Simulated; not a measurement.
# Rh3SiLu, a composed functional: a self-consistent calculation at fixed positions

Program: an electronic-structure code (development build), plane waves with its own PAW datasets. The cell is a known structure type with other elements put in, then strained and with its atoms displaced. It was generated, and needn't be a real material.

## Input

Lengths are in Å, energies in eV and positions fractional. Keys for the starting density, mixing and convergence are left out.

```yaml
crystal:
  lattice:
    - [4.310972, -0.064977, -0.042389]
    - [-0.064977, 4.383258, 0.063931]
    - [-0.042389, 0.063931, 4.25172]
  atoms:
    - { symbol: Rh, position: [0.005892, 0.514275, 0.527587] }
    - { symbol: Rh, position: [0.500976, 0.978628, 0.47371] }
    - { symbol: Rh, position: [0.481652, 0.493739, 0.04236] }
    - { symbol: Si, position: [0.477383, 0.486957, 0.520052] }
    - { symbol: Lu, position: [0.994897, 0.988886, 0.001009] }
kpoints:
  mp_grid: { grid: [3, 3, 3], shift: [0, 0, 0] }
magnetization:
  spin_polarized: false
scf:
  occupations: { method: fermi_dirac, width: 0.0279 }
hamiltonian:
  pseudopotentials: { kind: paw }
  xc:
    exchange: hjs_pbesol
    correlation: pbesol
    exx: { coeff: 0.325, omega: 0.22 }
basis:
  ecutwfc: 420
```

## Result

The hybrid ran on the mesh above. Its free energy and density were then corrected to a 4×4×4 mesh, by adding the change that a PBEsol run showed between the two meshes.

- Free energy: -34375.4900 eV per cell, -6875.0980 eV per atom (its zero depends on the PAW datasets)
- Valence electrons: 80
- k-points at the start of the run: 14
- Spin: not polarised

Electrons near each atom are the smooth valence density's integral over a sphere (radii in Å: Rh 1.40, Si 1.40, Lu 1.40). The spheres may overlap, only waves up to 11 Å⁻¹ are summed, and the values aren't ionic charges.

| Atom | Electrons |
|---|---|
| Rh 1 | 16.69 |
| Rh 2 | 16.63 |
| Rh 3 | 16.75 |
| Si 4 | 5.75 |
| Lu 5 | 22.74 |

Long-wave Fourier components of the smooth valence density, as its integral over the cell times exp(-iG·r), in electrons:

| h k l | d, Å | Re | Im |
|---|---|---|---|
| 0 1 0 | 4.380 | 4.47 | 3.77 |
| 1 0 0 | 4.309 | 4.69 | -1.66 |
| 0 0 1 | 4.250 | 4.56 | -3.32 |
| 1 -1 0 | 3.118 | 7.62 | 1.27 |
| 0 1 1 | 3.096 | 7.89 | -2.58 |
| 1 0 -1 | 3.055 | 8.16 | -6.46 |
| 1 1 0 | 3.028 | 7.35 | 3.69 |
| 0 1 -1 | 3.007 | 7.81 | -0.53 |
| 1 0 1 | 2.997 | 7.62 | 6.11 |
| 1 -1 -1 | 2.557 | 41.3 | 1.77 |
| 1 1 1 | 2.474 | 40.3 | 0.28 |
| 1 -1 1 | 2.474 | 40.9 | -3.28 |
| 1 1 -1 | 2.458 | 40.1 | 5.17 |
| 0 2 0 | 2.190 | 36.2 | 3.23 |

This state isn't known to be the ground state.
